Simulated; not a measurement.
# Tl3Se3As, PBE: a self-consistent calculation at fixed positions

Program: an electronic-structure code (development build), plane waves with its own PAW datasets. The cell is strained, with displaced atoms. It was generated, and needn't be a real material.

## Input

Lengths are in Å, energies in eV and positions fractional. Keys for the starting density, mixing and convergence are left out.

```yaml
crystal:
  lattice:
    - [4.928064, 2.942715, 2.316189]
    - [-4.938502, 2.860465, 2.437077]
    - [-0.07645, -5.807788, 2.382173]
  atoms:
    - { symbol: Tl, position: [0.178273, 0.227122, 0.605395] }
    - { symbol: Tl, position: [0.589415, 0.23094, 0.192562] }
    - { symbol: Tl, position: [0.224188, 0.624314, 0.22665] }
    - { symbol: Se, position: [0.711416, 0.688422, 0.057885] }
    - { symbol: Se, position: [0.022014, 0.642799, 0.663811] }
    - { symbol: Se, position: [0.681212, 0.053432, 0.656547] }
    - { symbol: As, position: [0.808279, 0.803672, 0.788628] }
kpoints:
  mp_grid: { grid: [4, 3, 3], shift: [0.0, 0.0, 0.0] }
magnetization:
  spin_polarized: false
scf:
  occupations: { method: cold, width: 0.2782 }
  lower_state_search: "off"
hamiltonian:
  pseudopotentials: { kind: paw }
  xc: pbe
basis:
  ecutwfc: 420
```

## Result

- Free energy: -55595.0400 eV per cell, -7942.1486 eV per atom (its zero depends on the PAW datasets)
- Energy extrapolated to zero smearing: -55595.0525 eV per cell
- Valence electrons: 102
- k-points at the start of the run: 19
- Spin: not polarised

Electrons near each atom are the smooth valence density's integral over a sphere (radii in Å: Tl 1.40, Se 1.40, As 1.40). The spheres may overlap, only waves up to 11 Å⁻¹ are summed, and the values aren't ionic charges.

| Atom | Electrons |
|---|---|
| Tl 1 | 11.18 |
| Tl 2 | 11.17 |
| Tl 3 | 11.17 |
| Se 4 | 15.09 |
| Se 5 | 15.28 |
| Se 6 | 15.12 |
| As 7 | 14.85 |

Long-wave Fourier components of the smooth valence density, as the integral over the cell of the density times exp(-iG·r), in electrons:

| h k l | d, Å | Re | Im |
|---|---|---|---|
| 0 1 0 | 5.527 | -1.15 | 18.3 |
| 0 0 1 | 5.521 | -1.73 | 17.7 |
| 1 0 0 | 5.444 | 6.71 | 22.4 |
| 1 0 -1 | 5.040 | 2.69 | -4.53 |
| 0 1 -1 | 4.968 | 0.33 | 0.90 |
| 1 -1 0 | 4.932 | 1.84 | -0.78 |
| 1 -1 -1 | 3.733 | 17.4 | -14.3 |
| 1 1 -1 | 3.715 | 12.1 | 13.7 |
| 1 -1 1 | 3.626 | 11.0 | 2.46 |
| 0 1 1 | 3.323 | -14.6 | 26.9 |
| 1 1 0 | 3.300 | -23.0 | 30.2 |
| 1 0 1 | 3.267 | -21.8 | 30.6 |
| 1 0 -2 | 3.007 | -9.21 | 0.14 |
| 2 0 -1 | 2.969 | -5.21 | 4.27 |

This state isn't known to be the ground state.
